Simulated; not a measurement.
# O, PBE: a self-consistent calculation at fixed positions

Program: an electronic-structure code (development build), plane waves with its own PAW datasets. The system is an isolated atom, molecule or cluster in a periodic box.

## Input

Lengths are in Å, energies in eV and positions fractional. Keys for the starting density, mixing and convergence are left out.

```yaml
crystal:
  lattice:
    - [5.690746, 0.0, 0.0]
    - [0.0, 9.032031, 0.0]
    - [0.0, 0.0, 7.790797]
  atoms:
    - { symbol: O, position: [0.250567, 0.264525, 0.001423] }
kpoints:
  mp_grid: { grid: [1, 1, 1], shift: [0.0, 0.0, 0.0] }
magnetization:
  spin_polarized: false
scf:
  occupations: { method: fermi_dirac }
  lower_state_search: "off"
hamiltonian:
  pseudopotentials: { kind: paw }
  xc: pbe
basis:
  ecutwfc: 420
```

## Result

- Free energy: -560.3320 eV per cell, -560.3320 eV per atom (its zero depends on the PAW datasets)
- Energy extrapolated to zero smearing: -560.1411 eV per cell
- Valence electrons: 6
- k-points at the start of the run: 1
- Spin: not polarised

Electrons near each atom are the smooth valence density's integral over a sphere (radii in Å: O 0.95). The spheres may overlap, only waves up to 11 Å⁻¹ are summed, and the values aren't ionic charges.

| Atom | Electrons |
|---|---|
| O 1 | 5.00 |

Long-wave Fourier components of the smooth valence density, as its integral over the cell times exp(-iG·r), in electrons:

| h k l | d, Å | Re | Im |
|---|---|---|---|
| 0 1 0 | 9.032 | -0.52 | -5.72 |
| 0 0 1 | 7.791 | 5.66 | -0.05 |
| 0 1 1 | 5.899 | -0.54 | -5.40 |
| 0 1 -1 | 5.899 | -0.45 | -5.41 |
| 1 0 0 | 5.691 | -0.02 | -5.39 |
| 1 1 0 | 4.815 | -5.15 | 0.49 |
| 1 -1 0 | 4.815 | 5.15 | 0.45 |
| 1 0 1 | 4.595 | -0.06 | -5.10 |
| 1 0 -1 | 4.595 | 0.03 | -5.10 |
| 0 2 0 | 4.516 | -4.98 | 0.92 |
| 1 1 1 | 4.096 | -4.87 | 0.51 |
| 1 1 -1 | 4.096 | -4.88 | 0.42 |
| 1 -1 1 | 4.096 | 4.88 | 0.39 |
| 1 -1 -1 | 4.096 | 4.88 | 0.47 |

This state isn't known to be the ground state.
